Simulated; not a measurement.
# Ru2YbB2, RPBE with spin-orbit coupling: a self-consistent calculation at fixed positions

Program: an electronic-structure code (development build), plane waves with its own PAW datasets. The cell is a known structure type with other elements put in, then strained and with its atoms displaced. It was generated, and needn't be a real material.

## Input

Lengths are in Å, energies in eV and positions fractional. Keys for the starting density, mixing and convergence are left out.

```yaml
crystal:
  lattice:
    - [-0.007345, 3.887705, 0.023601]
    - [3.718222, -0.007345, 0.014036]
    - [1.839371, 1.913164, -4.300857]
  atoms:
    - { symbol: Ru, position: [0.72624, 0.229456, 0.504431] }
    - { symbol: Ru, position: [0.236163, 0.738851, 0.495732] }
    - { symbol: Yb, position: [0.025353, 0.017059, 0.981747] }
    - { symbol: B, position: [0.416105, 0.391041, 0.22963] }
    - { symbol: B, position: [0.61685, 0.631909, 0.754191] }
kpoints:
  mp_grid: { grid: [5, 5, 4], shift: [0.0, 0.0, 0.5] }
magnetization:
  noncollinear: true
  spin_orbit: true
scf:
  occupations: { method: methfessel_paxton, width: 0.0122 }
hamiltonian:
  pseudopotentials: { kind: paw_fr }
  xc: rpbe
basis:
  ecutwfc: 420
```

## Result

- Free energy: -25913.1735 eV per cell, -5182.6347 eV per atom (its zero depends on the PAW datasets)
- Energy extrapolated to zero smearing: -25913.1735 eV per cell
- Valence electrons: 62
- k-points at the start of the run: 50
- Spin: spinor wavefunctions, with every site's spin moment under 0.01 μB

Electrons near each atom are the smooth valence density's integral over a sphere (radii in Å: Ru 1.40, Yb 1.40, B 1.15). The spheres may overlap, only waves up to 11 Å⁻¹ are summed, and the values aren't ionic charges.

| Atom | Electrons |
|---|---|
| Ru 1 | 15.71 |
| Ru 2 | 15.65 |
| Yb 3 | 22.27 |
| B 4 | 2.97 |
| B 5 | 3.04 |

Long-wave Fourier components of the smooth valence density, as its integral over the cell times exp(-iG·r), in electrons:

| h k l | d, Å | Re | Im |
|---|---|---|---|
| 0 0 1 | 4.319 | -5.12 | 2.28 |
| 1 0 0 | 3.562 | 14.3 | -2.66 |
| 1 0 1 | 3.529 | 15.8 | -0.68 |
| 0 1 0 | 3.425 | 15.8 | -1.65 |
| 0 1 1 | 3.406 | 15.1 | 0.18 |
| 1 -1 0 | 2.692 | 0.16 | -1.19 |
| 1 1 1 | 2.682 | 0.42 | -6.40 |
| 1 0 -1 | 2.328 | 14.9 | -3.71 |
| 1 0 2 | 2.300 | 14.9 | 0.98 |
| 1 1 0 | 2.293 | 27.1 | -0.51 |
| 1 -1 -1 | 2.288 | 27.7 | -1.99 |
| 0 1 -1 | 2.285 | 13.3 | -3.15 |
| 1 -1 1 | 2.282 | 27.4 | 1.10 |
| 0 1 2 | 2.268 | 13.9 | 1.60 |

This state isn't known to be the ground state.
